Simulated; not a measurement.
# F4Te, PBE: a self-consistent calculation at fixed positions

Program: an electronic-structure code (development build), plane waves with its own PAW datasets. The cell is a crystal's, with a point defect. It was generated, and needn't be a real material.

## Input

Lengths are in Å, energies in eV and positions fractional. Keys for the starting density, mixing and convergence are left out.

```yaml
crystal:
  lattice:
    - [3.377712, 2.016172, -0.075249]
    - [3.361069, -1.988265, -0.031953]
    - [0.141897, 0.096097, -8.895823]
  atoms:
    - { symbol: F, position: [0.609724, 0.955313, 0.893212] }
    - { symbol: F, position: [0.042751, 0.413815, 0.605098] }
    - { symbol: F, position: [0.400717, 0.012382, 0.100197] }
    - { symbol: F, position: [0.978993, 0.579657, 0.402363] }
    - { symbol: Te, position: [0.648711, 0.314549, 0.256804] }
kpoints:
  mp_grid: { grid: [5, 5, 2], shift: [0.5, 0.5, 0.5] }
magnetization:
  spin_polarized: false
scf:
  occupations: { method: methfessel_paxton, width: 0.018 }
  lower_state_search: "off"
hamiltonian:
  pseudopotentials: { kind: paw }
  xc: pbe
basis:
  ecutwfc: 420
```

## Result

- Free energy: -10202.5422 eV per cell, -2040.5084 eV per atom (its zero depends on the PAW datasets)
- Energy extrapolated to zero smearing: -10202.5423 eV per cell
- Valence electrons: 44
- k-points at the start of the run: 25
- Spin: not polarised

Electrons near each atom are the smooth valence density's integral over a sphere (radii in Å: F 0.96, Te 1.40). The spheres may overlap, only waves up to 11 Å⁻¹ are summed, and the values aren't ionic charges.

| Atom | Electrons |
|---|---|
| F 1 | 6.36 |
| F 2 | 6.38 |
| F 3 | 6.49 |
| F 4 | 6.49 |
| Te 5 | 13.52 |

Long-wave Fourier components of the smooth valence density, as the integral over the cell of the density times exp(-iG·r), in electrons:

| h k l | d, Å | Re | Im |
|---|---|---|---|
| 0 0 1 | 8.891 | -0.71 | -13.8 |
| 0 0 2 | 4.446 | -4.94 | 0.97 |
| 1 0 0 | 3.454 | -3.92 | 7.71 |
| 0 1 0 | 3.430 | -2.70 | -8.35 |
| 1 1 0 | 3.368 | -10.9 | 2.11 |
| 1 0 1 | 3.258 | -10.4 | 6.26 |
| 0 1 -1 | 3.202 | 23.2 | -2.40 |
| 0 1 1 | 3.198 | 9.61 | 5.03 |
| 1 1 1 | 3.183 | 1.44 | -11.2 |
| 1 0 -1 | 3.182 | -20.3 | -5.40 |
| 1 1 -1 | 3.117 | -0.96 | 8.63 |
| 0 0 3 | 2.964 | 0.79 | 8.87 |
| 1 0 2 | 2.774 | -2.64 | -7.44 |
| 1 1 2 | 2.727 | -21.2 | -1.42 |

This state isn't known to be the ground state.
